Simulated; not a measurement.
# YV2O8K3, PBE: a self-consistent calculation at fixed positions

Program: an electronic-structure code (development build), plane waves with its own PAW datasets. The cell is strained, with displaced atoms. It was generated, and needn't be a real material.

## Input

Lengths are in Å, energies in eV and positions fractional. Keys for the starting density, mixing and convergence are left out.

```yaml
crystal:
  lattice:
    - [5.98743066, 0.0005473, -0.02509195]
    - [-2.99324135, 5.13651656, -0.01222445]
    - [-0.03250845, -0.03705651, 7.86681764]
  atoms:
    - { symbol: "Y", position: [0.00264055, 0.00359984, 0.50178807] }
    - { symbol: V, position: [0.66481142, 0.33275093, 0.74721971] }
    - { symbol: V, position: [0.33082873, 0.67023364, 0.24939688] }
    - { symbol: O, position: [0.66768181, 0.33075306, 0.95887892] }
    - { symbol: O, position: [0.32986899, 0.66817669, 0.04091365] }
    - { symbol: O, position: [0.34796528, 0.17614009, 0.67332348] }
    - { symbol: O, position: [0.82316697, 0.17650555, 0.67392643] }
    - { symbol: O, position: [0.82197293, 0.64510682, 0.67375929] }
    - { symbol: O, position: [0.17574576, 0.35324223, 0.32630312] }
    - { symbol: O, position: [0.1786805, 0.82647237, 0.3249023] }
    - { symbol: O, position: [0.64706378, 0.82138539, 0.32618254] }
    - { symbol: K, position: [0.66981614, 0.33342557, 0.29524519] }
    - { symbol: K, position: [0.33765364, 0.66858146, 0.70783629] }
    - { symbol: K, position: [0.00430816, 0.00320131, 0.99827736] }
kpoints:
  mp_grid: { grid: [4, 4, 3], shift: [0.5, 0.0, 0.0] }
magnetization:
  spin_polarized: false
scf:
  occupations: { method: fermi_dirac, width: 0.0829 }
  lower_state_search: "off"
hamiltonian:
  pseudopotentials: { kind: paw }
  xc: pbe
basis:
  ecutwfc: 420
```

## Result

- Free energy: -18842.8071 eV per cell, -1345.9148 eV per atom (its zero depends on the PAW datasets)
- Energy extrapolated to zero smearing: -18842.8071 eV per cell
- Valence electrons: 112
- k-points at the start of the run: 24
- Spin: not polarised

Electrons near each atom are the smooth valence density's integral over a sphere (radii in Å: Y 1.40, V 1.40, O 0.95, K 1.40). The spheres may overlap, only waves up to 11 Å⁻¹ are summed, and the values aren't ionic charges.

| Atom | Electrons |
|---|---|
| Y 1 | 8.96 |
| V 2 | 14.91 |
| V 3 | 14.97 |
| O 4 | 5.68 |
| O 5 | 5.71 |
| O 6 | 5.74 |
| O 7 | 5.73 |
| O 8 | 5.73 |
| O 9 | 5.72 |
| O 10 | 5.74 |
| O 11 | 5.72 |
| K 12 | 7.84 |
| K 13 | 7.84 |
| K 14 | 7.78 |

Long-wave Fourier components of the smooth valence density, as its integral over the cell times exp(-iG·r), in electrons:

| h k l | d, Å | Re | Im |
|---|---|---|---|
| 0 0 1 | 7.866 | -10.8 | 0.19 |
| 1 0 0 | 5.173 | -4.88 | -0.44 |
| 1 -1 0 | 5.173 | -5.41 | -0.11 |
| 0 1 0 | 5.137 | -4.64 | -0.25 |
| 1 0 -1 | 4.346 | 12.9 | -0.13 |
| 1 -1 -1 | 4.327 | -23.8 | -0.67 |
| 0 1 -1 | 4.320 | -23.8 | 0.38 |
| 1 -1 1 | 4.317 | 12.1 | 0.88 |
| 1 0 1 | 4.299 | -23.6 | -0.67 |
| 0 1 1 | 4.282 | 13.0 | 0.35 |
| 0 0 2 | 3.933 | -25.7 | -0.25 |
| 1 0 -2 | 3.149 | 19.2 | -0.16 |
| 0 1 -2 | 3.137 | 16.8 | -0.56 |
| 1 -1 -2 | 3.135 | 17.1 | 0.05 |

This state isn't known to be the ground state.
